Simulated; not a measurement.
# Sr2Cu6P5, a composed functional +U: a self-consistent calculation at fixed positions

Program: an electronic-structure code (development build), plane waves with its own PAW datasets. The cell is strained, with displaced atoms. It was generated, and needn't be a real material.

## Input

Lengths are in Å, energies in eV and positions fractional. Keys for the starting density, mixing and convergence are left out.

```yaml
crystal:
  lattice:
    - [0.007919, 4.091733, -0.01095]
    - [4.077071, 0.007919, 0.007326]
    - [2.02056, 2.082612, -12.227534]
  atoms:
    - { symbol: Sr, position: [0.335863, 0.405865, 0.301718] }
    - { symbol: Sr, position: [0.710713, 0.605992, 0.678998] }
    - { symbol: Cu, position: [0.028675, 0.520337, 0.929543] }
    - { symbol: Cu, position: [0.613879, 0.159809, 0.883042] }
    - { symbol: Cu, position: [0.959683, 0.426986, 0.104992] }
    - { symbol: Cu, position: [0.454806, 0.920355, 0.095439] }
    - { symbol: Cu, position: [0.737644, 0.228622, 0.525527] }
    - { symbol: Cu, position: [0.316888, 0.764862, 0.4967] }
    - { symbol: P, position: [0.415267, 0.473133, 0.997991] }
    - { symbol: P, position: [0.105656, 0.067797, 0.806986] }
    - { symbol: P, position: [0.906121, 0.952686, 0.216971] }
    - { symbol: P, position: [0.201474, 0.250675, 0.575346] }
    - { symbol: P, position: [0.860371, 0.858664, 0.37797] }
kpoints:
  mp_grid: { grid: [5, 5, 2], shift: [0.0, 0.0, 0.5] }
magnetization:
  spin_polarized: false
scf:
  occupations: { method: fermi_dirac }
  lower_state_search: "off"
hamiltonian:
  pseudopotentials: { kind: paw }
  xc: { exchange: r2scan, correlation: pbesol }
  hubbard: { projectors: atomic, sites: [{ species: Cu, l: d, u_eff: 4.73 }] }
basis:
  ecutwfc: 500
```

## Result

- Free energy: -50748.4084 eV per cell, -3903.7237 eV per atom (its zero depends on the PAW datasets)
- Energy extrapolated to zero smearing: -50748.3569 eV per cell
- Valence electrons: 159
- k-points at the start of the run: 25
- Spin: not polarised

Electrons near each atom are the smooth valence density's integral over a sphere (radii in Å: Sr 1.40, Cu 1.40, P 1.39). The spheres may overlap, only waves up to 11 Å⁻¹ are summed, and the values aren't ionic charges.

| Atom | Electrons |
|---|---|
| Sr 1 | 8.18 |
| Sr 2 | 8.20 |
| Cu 3 | 19.27 |
| Cu 4 | 19.08 |
| Cu 5 | 19.15 |
| Cu 6 | 18.63 |
| Cu 7 | 19.11 |
| Cu 8 | 18.92 |
| P 9 | 5.63 |
| P 10 | 4.67 |
| P 11 | 5.15 |
| P 12 | 5.15 |
| P 13 | 5.08 |

Eigenvalues of the Hubbard occupation matrices (for one spin):

- Cu 3 3d: 0.97 0.99 0.99 0.99 0.99
- Cu 4 3d: 0.97 0.98 0.99 0.99 0.99
- Cu 5 3d: 0.98 0.99 0.99 0.99 0.99
- Cu 6 3d: 0.98 0.98 0.99 0.99 0.99
- Cu 7 3d: 0.98 0.98 0.99 0.99 0.99
- Cu 8 3d: 0.98 0.99 0.99 0.99 0.99

Long-wave Fourier components of the smooth valence density, as its integral over the cell times exp(-iG·r), in electrons:

| h k l | d, Å | Re | Im |
|---|---|---|---|
| 0 0 1 | 12.226 | 16.5 | -0.55 |
| 0 0 2 | 6.113 | 46.7 | -6.68 |
| 0 0 3 | 4.075 | -35.2 | 8.48 |
| 1 0 1 | 4.039 | -2.19 | 0.02 |
| 1 0 0 | 4.032 | -3.79 | 7.06 |
| 0 1 0 | 4.024 | -9.73 | -12.1 |
| 0 1 1 | 4.019 | -1.05 | -9.03 |
| 1 0 2 | 3.665 | -0.54 | -2.84 |
| 0 1 -1 | 3.651 | -19.1 | -7.10 |
| 1 0 -1 | 3.649 | 23.9 | 3.55 |
| 0 1 2 | 3.641 | 3.97 | -0.37 |
| 1 0 3 | 3.146 | -0.31 | 0.06 |
| 0 1 -2 | 3.137 | -10.9 | 1.74 |
| 1 0 -2 | 3.130 | -3.57 | -2.76 |

This state isn't known to be the ground state.
